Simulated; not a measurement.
# O6Si3, RPBE: a self-consistent calculation at fixed positions

Program: an electronic-structure code (development build), plane waves with its own PAW datasets. The cell matches entry 2106355 of the Crystallography Open Database, at 0.963 times its volume per atom.

## Input

Lengths are in Å, energies in eV and positions fractional. Keys for the starting density, mixing and convergence are left out.

```yaml
crystal:
  lattice:
    - [4.7055136, 0.0, 0.0]
    - [-2.3527568, 4.07509328, 0.0]
    - [0.0, 0.0, 5.22988458]
  atoms:
    - { symbol: O, position: [0.409, 0.295, 0.767] }
    - { symbol: O, position: [0.705, 0.114, 0.43367] }
    - { symbol: O, position: [0.886, 0.591, 0.10033] }
    - { symbol: O, position: [0.295, 0.409, 0.233] }
    - { symbol: O, position: [0.114, 0.705, 0.56633] }
    - { symbol: O, position: [0.591, 0.886, 0.89967] }
    - { symbol: Si, position: [0.456, 0.0, 0.6667] }
    - { symbol: Si, position: [0.0, 0.456, 0.33337] }
    - { symbol: Si, position: [0.544, 0.544, 3.0e-05] }
kpoints:
  mp_grid: { grid: [5, 5, 4], shift: [0.0, 0.0, 0.5] }
magnetization:
  spin_polarized: false
scf:
  occupations: { method: cold, width: 0.1101 }
  lower_state_search: "off"
hamiltonian:
  pseudopotentials: { kind: paw }
  xc: rpbe
basis:
  ecutwfc: 420
```

## Result

- Free energy: -5341.0493 eV per cell, -593.4499 eV per atom (its zero depends on the PAW datasets)
- Energy extrapolated to zero smearing: -5341.0493 eV per cell
- Valence electrons: 48
- k-points at the start of the run: 18
- Spin: not polarised

Electrons near each atom are the smooth valence density's integral over a sphere (radii in Å: O 0.95, Si 1.40). The spheres may overlap, only waves up to 11 Å⁻¹ are summed, and the values aren't ionic charges.

| Atom | Electrons |
|---|---|
| O 1 | 6.05 |
| O 2 | 6.05 |
| O 3 | 6.05 |
| O 4 | 6.05 |
| O 5 | 6.05 |
| O 6 | 6.05 |
| Si 7 | 7.84 |
| Si 8 | 7.84 |
| Si 9 | 7.84 |

Long-wave Fourier components of the smooth valence density, as its integral over the cell times exp(-iG·r), in electrons:

| h k l | d, Å | Re | Im |
|---|---|---|---|
| 0 1 0 | 4.075 | -5.39 | 0.00 |
| 1 0 0 | 4.075 | -5.39 | 0.00 |
| 1 -1 0 | 4.075 | -5.39 | 0.00 |
| 0 1 1 | 3.215 | -5.71 | 9.89 |
| 0 1 -1 | 3.215 | -2.33 | -4.04 |
| 1 0 1 | 3.215 | -2.33 | -4.04 |
| 1 0 -1 | 3.215 | -5.71 | 9.89 |
| 1 -1 1 | 3.215 | 11.4 | 0.00 |
| 1 -1 -1 | 3.215 | 4.66 | 0.00 |
| 1 1 0 | 2.353 | -6.71 | 12.6 |
| 1 -2 0 | 2.353 | -6.71 | 12.6 |
| 2 -1 0 | 2.353 | -6.71 | -12.6 |
| 0 1 2 | 2.201 | 8.83 | 15.3 |
| 0 1 -2 | 2.201 | 0.49 | -0.86 |

This state isn't known to be the ground state.
